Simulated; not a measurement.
# BaAlGeH, PBE with spin-orbit coupling: a self-consistent calculation at fixed positions

Program: an electronic-structure code (development build), plane waves with its own PAW datasets. The cell matches entry 4302558 of the Crystallography Open Database, at 1.022 times its volume per atom.

## Input

Lengths are in Å, energies in eV and positions fractional. Keys for the starting density, mixing and convergence are left out.

```yaml
crystal:
  lattice:
    - [4.37625168, 0.0, 0.0]
    - [-2.18812584, 3.7899433, 0.0]
    - [0.0, 0.0, 5.2537703]
  atoms:
    - { symbol: Ba, position: [0.0, 0.0, 0.0] }
    - { symbol: Al, position: [0.66667, 0.33333, 0.5395] }
    - { symbol: Ge, position: [0.33333, 0.66667, 0.4551] }
    - { symbol: H, position: [0.66667, 0.33333, 0.8703] }
kpoints:
  mp_grid: { grid: [5, 5, 4], shift: [0.0, 0.0, 0.5] }
magnetization:
  noncollinear: true
  spin_orbit: true
scf:
  occupations: { method: fermi_dirac }
hamiltonian:
  pseudopotentials: { kind: paw_fr }
  xc: pbe
basis:
  ecutwfc: 420
```

## Result

- Free energy: -10804.8718 eV per cell, -2701.2180 eV per atom (its zero depends on the PAW datasets)
- Energy extrapolated to zero smearing: -10804.8710 eV per cell
- Valence electrons: 28
- k-points at the start of the run: 14
- Spin: spinor wavefunctions, with every site's spin moment under 0.01 μB

Electrons near each atom are the smooth valence density's integral over a sphere (radii in Å: Ba 1.40, Al 1.40, Ge 1.40, H 0.66). The spheres may overlap, only waves up to 11 Å⁻¹ are summed, and the values aren't ionic charges.

| Atom | Electrons |
|---|---|
| Ba 1 | 7.37 |
| Al 2 | 2.18 |
| Ge 3 | 13.02 |
| H 4 | 0.69 |

Long-wave Fourier components of the smooth valence density, as its integral over the cell times exp(-iG·r), in electrons:

| h k l | d, Å | Re | Im |
|---|---|---|---|
| 0 0 1 | 5.254 | -6.13 | -2.31 |
| 0 1 0 | 3.790 | -1.58 | 7.91 |
| 1 0 0 | 3.790 | -1.58 | -7.91 |
| 1 -1 0 | 3.790 | -1.58 | 7.91 |
| 0 1 1 | 3.074 | 11.3 | -7.17 |
| 0 1 -1 | 3.074 | 5.30 | -9.21 |
| 1 0 1 | 3.074 | 5.30 | 9.21 |
| 1 0 -1 | 3.074 | 11.3 | 7.17 |
| 1 -1 1 | 3.074 | 11.3 | -7.17 |
| 1 -1 -1 | 3.074 | 5.30 | -9.21 |
| 0 0 2 | 2.627 | 10.2 | 5.33 |
| 1 1 0 | 2.188 | 9.71 | 0.00 |
| 1 -2 0 | 2.188 | 9.71 | 0.00 |
| 2 -1 0 | 2.188 | 9.71 | 0.00 |

This state isn't known to be the ground state.
